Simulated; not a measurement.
# LiAlO2Tl3Tm3, LDA: a self-consistent calculation at fixed positions

Program: an electronic-structure code (development build), plane waves with its own PAW datasets. The cell is a stack of two films. It was generated, and needn't be a real material.

## Input

Lengths are in Å, energies in eV and positions fractional. Keys for the starting density, mixing and convergence are left out.

```yaml
crystal:
  lattice:
    - [4.99693, 0.031366, -0.004858]
    - [-0.285293, 3.324355, 0.009502]
    - [-0.011259, 0.033502, 12.050429]
  atoms:
    - { symbol: Li, position: [0.017627, 0.797963, 0.096483] }
    - { symbol: Al, position: [0.666916, 0.128148, 0.037102] }
    - { symbol: O, position: [0.713939, 0.62478, 0.148474] }
    - { symbol: O, position: [0.385888, 0.921142, 0.089824] }
    - { symbol: Tl, position: [0.916756, 0.060456, 0.409759] }
    - { symbol: Tl, position: [0.864381, 0.065029, 0.649603] }
    - { symbol: Tl, position: [0.957806, 0.095154, 0.923162] }
    - { symbol: Tm, position: [0.393556, 0.604928, 0.254345] }
    - { symbol: Tm, position: [0.41303, 0.55878, 0.524861] }
    - { symbol: Tm, position: [0.434943, 0.644184, 0.787843] }
kpoints:
  mp_grid: { grid: [4, 5, 2], shift: [0.0, 0.0, 0.5] }
magnetization:
  spin_polarized: false
scf:
  occupations: { method: fermi_dirac }
  lower_state_search: "off"
hamiltonian:
  pseudopotentials: { kind: paw }
  xc: lda
basis:
  ecutwfc: 420
```

## Result

- Free energy: -73312.0792 eV per cell, -7331.2079 eV per atom (its zero depends on the PAW datasets)
- Energy extrapolated to zero smearing: -73311.5239 eV per cell
- Valence electrons: 126
- k-points at the start of the run: 20
- Spin: not polarised

Electrons near each atom are the smooth valence density's integral over a sphere (radii in Å: Li 1.40, Al 1.40, O 0.95, Tl 1.40, Tm 1.40). The spheres may overlap, only waves up to 11 Å⁻¹ are summed, and the values aren't ionic charges.

| Atom | Electrons |
|---|---|
| Li 1 | 4.46 |
| Al 2 | 3.93 |
| O 3 | 5.70 |
| O 4 | 5.77 |
| Tl 5 | 11.38 |
| Tl 6 | 11.43 |
| Tl 7 | 11.72 |
| Tm 8 | 21.10 |
| Tm 9 | 20.96 |
| Tm 10 | 20.91 |

Long-wave Fourier components of the smooth valence density, as its integral over the cell times exp(-iG·r), in electrons:

| h k l | d, Å | Re | Im |
|---|---|---|---|
| 0 0 1 | 12.050 | -10.7 | 1.82 |
| 0 0 2 | 6.025 | -8.15 | -1.10 |
| 1 0 0 | 4.981 | -28.5 | -11.8 |
| 1 0 -1 | 4.606 | 11.8 | 0.89 |
| 1 0 1 | 4.601 | 1.99 | 5.70 |
| 0 0 3 | 4.017 | -20.8 | 5.55 |
| 1 0 -2 | 3.842 | 15.8 | -0.06 |
| 1 0 2 | 3.836 | 22.5 | 14.9 |
| 0 1 0 | 3.326 | -16.4 | 26.2 |
| 0 1 1 | 3.211 | 15.4 | 7.73 |
| 0 1 -1 | 3.202 | 6.81 | -3.21 |
| 1 0 -3 | 3.129 | 20.5 | 16.6 |
| 1 0 3 | 3.125 | 35.3 | 9.92 |
| 0 0 4 | 3.013 | 17.4 | -10.7 |

This state isn't known to be the ground state.
